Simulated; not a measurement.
# AlRh, BLYP: a self-consistent calculation at fixed positions

Program: an electronic-structure code (development build), plane waves with its own PAW datasets. The cell is a known structure type with other elements put in, at an estimated volume. It was generated, and needn't be a real material.

## Input

Lengths are in Å, energies in eV and positions fractional. Keys for the starting density, mixing and convergence are left out.

```yaml
crystal:
  lattice:
    - [0.0, 2.592161, 2.592161]
    - [2.592161, 0.0, 2.592161]
    - [2.592161, 2.592161, 0.0]
  atoms:
    - { symbol: Al, position: [0.0, 0.0, 0.0] }
    - { symbol: Rh, position: [0.25, 0.25, 0.25] }
kpoints:
  mp_grid: { grid: [6, 6, 6], shift: [0.0, 0.0, 0.0] }
magnetization:
  spin_polarized: false
scf:
  occupations: { method: gaussian, width: 0.0374 }
  lower_state_search: "off"
hamiltonian:
  pseudopotentials: { kind: paw }
  xc: blyp
basis:
  ecutwfc: 420
```

## Result

- Free energy: -6957.5814 eV per cell, -3478.7907 eV per atom (its zero depends on the PAW datasets)
- Energy extrapolated to zero smearing: -6957.5802 eV per cell
- Valence electrons: 20
- k-points at the start of the run: 16
- Spin: not polarised

Electrons near each atom are the smooth valence density's integral over a sphere (radii in Å: Al 1.40, Rh 1.40). The spheres may overlap, only waves up to 11 Å⁻¹ are summed, and the values aren't ionic charges.

| Atom | Electrons |
|---|---|
| Al 1 | 3.06 |
| Rh 2 | 16.67 |

Long-wave Fourier components of the smooth valence density, as its integral over the cell times exp(-iG·r), in electrons:

| h k l | d, Å | Re | Im |
|---|---|---|---|
| 0 0 1 | 2.993 | 0.53 | -10.8 |
| 0 1 0 | 2.993 | 0.53 | -10.8 |
| 1 0 0 | 2.993 | 0.53 | -10.8 |
| 1 1 1 | 2.993 | 0.53 | 10.8 |
| 0 1 1 | 2.592 | -9.16 | 0.00 |
| 1 0 1 | 2.592 | -9.16 | 0.00 |
| 1 1 0 | 2.592 | -9.16 | 0.00 |
| 0 1 -1 | 1.833 | 5.68 | 0.00 |
| 1 0 -1 | 1.833 | 5.68 | 0.00 |
| 1 1 2 | 1.833 | 5.68 | 0.00 |
| 1 2 1 | 1.833 | 5.68 | 0.00 |
| 1 -1 0 | 1.833 | 5.68 | 0.00 |
| 2 1 1 | 1.833 | 5.68 | 0.00 |
| 0 1 2 | 1.563 | -0.20 | 4.15 |

This state isn't known to be the ground state.
